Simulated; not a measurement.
# Sb2Be2Ca2, LDA with spin-orbit coupling: a self-consistent calculation at fixed positions

Program: an electronic-structure code (development build), plane waves with its own PAW datasets. The cell is a known structure type with other elements put in, at an estimated volume, with no exact symmetry. It was generated, and needn't be a real material.

## Input

Lengths are in Å, energies in eV and positions fractional. Keys for the starting density, mixing and convergence are left out.

```yaml
crystal:
  lattice:
    - [4.35112252, -0.09657207, 0.03391242]
    - [-2.25919476, 3.79546518, -0.02155339]
    - [0.07626926, -0.01193982, 9.98249955]
  atoms:
    - { symbol: Sb, position: [0.243563, 0.633099, 0.258166] }
    - { symbol: Sb, position: [0.717693, 0.37489, 0.732861] }
    - { symbol: Be, position: [0.246033, 0.619954, 0.713375] }
    - { symbol: Be, position: [0.673188, 0.2831, 0.254378] }
    - { symbol: Ca, position: [0.01292, 0.05328, 0.02518] }
    - { symbol: Ca, position: [0.049645, 0.065225, 0.483563] }
kpoints:
  mp_grid: { grid: [5, 5, 2], shift: [0.0, 0.5, 0.5] }
magnetization:
  noncollinear: true
  spin_orbit: true
scf:
  occupations: { method: fermi_dirac, width: 0.0183 }
hamiltonian:
  pseudopotentials: { kind: paw_fr }
  xc: lda
basis:
  ecutwfc: 420
```

## Result

- Free energy: -16397.6927 eV per cell, -2732.9488 eV per atom (its zero depends on the PAW datasets)
- Energy extrapolated to zero smearing: -16397.6906 eV per cell
- Valence electrons: 54
- k-points at the start of the run: 25
- Spin: spinor wavefunctions, with every site's spin moment under 0.01 μB

Electrons near each atom are the smooth valence density's integral over a sphere (radii in Å: Sb 1.40, Be 1.31, Ca 1.40). The spheres may overlap, only waves up to 11 Å⁻¹ are summed, and the values aren't ionic charges.

| Atom | Electrons |
|---|---|
| Sb 1 | 13.35 |
| Sb 2 | 13.33 |
| Be 3 | 2.02 |
| Be 4 | 1.91 |
| Ca 5 | 8.33 |
| Ca 6 | 8.38 |

Long-wave Fourier components of the smooth valence density, as its integral over the cell times exp(-iG·r), in electrons:

| h k l | d, Å | Re | Im |
|---|---|---|---|
| 0 0 1 | 9.982 | -2.81 | -2.52 |
| 0 0 2 | 4.991 | -11.6 | -2.71 |
| 1 -1 0 | 3.835 | -2.46 | 0.27 |
| 0 1 0 | 3.744 | -3.23 | -4.73 |
| 1 0 0 | 3.689 | 10.6 | -2.79 |
| 1 -1 1 | 3.597 | 15.1 | 2.08 |
| 1 -1 -1 | 3.562 | -13.2 | 0.71 |
| 0 1 -1 | 3.508 | -11.3 | 2.94 |
| 0 1 1 | 3.504 | 14.0 | -1.50 |
| 1 0 1 | 3.474 | -18.1 | -2.52 |
| 1 0 -1 | 3.447 | 18.8 | 4.61 |
| 0 0 3 | 3.327 | 4.60 | -4.19 |
| 1 -1 2 | 3.062 | 21.7 | 3.49 |
| 1 -1 -2 | 3.020 | 24.7 | 3.51 |

This state isn't known to be the ground state.
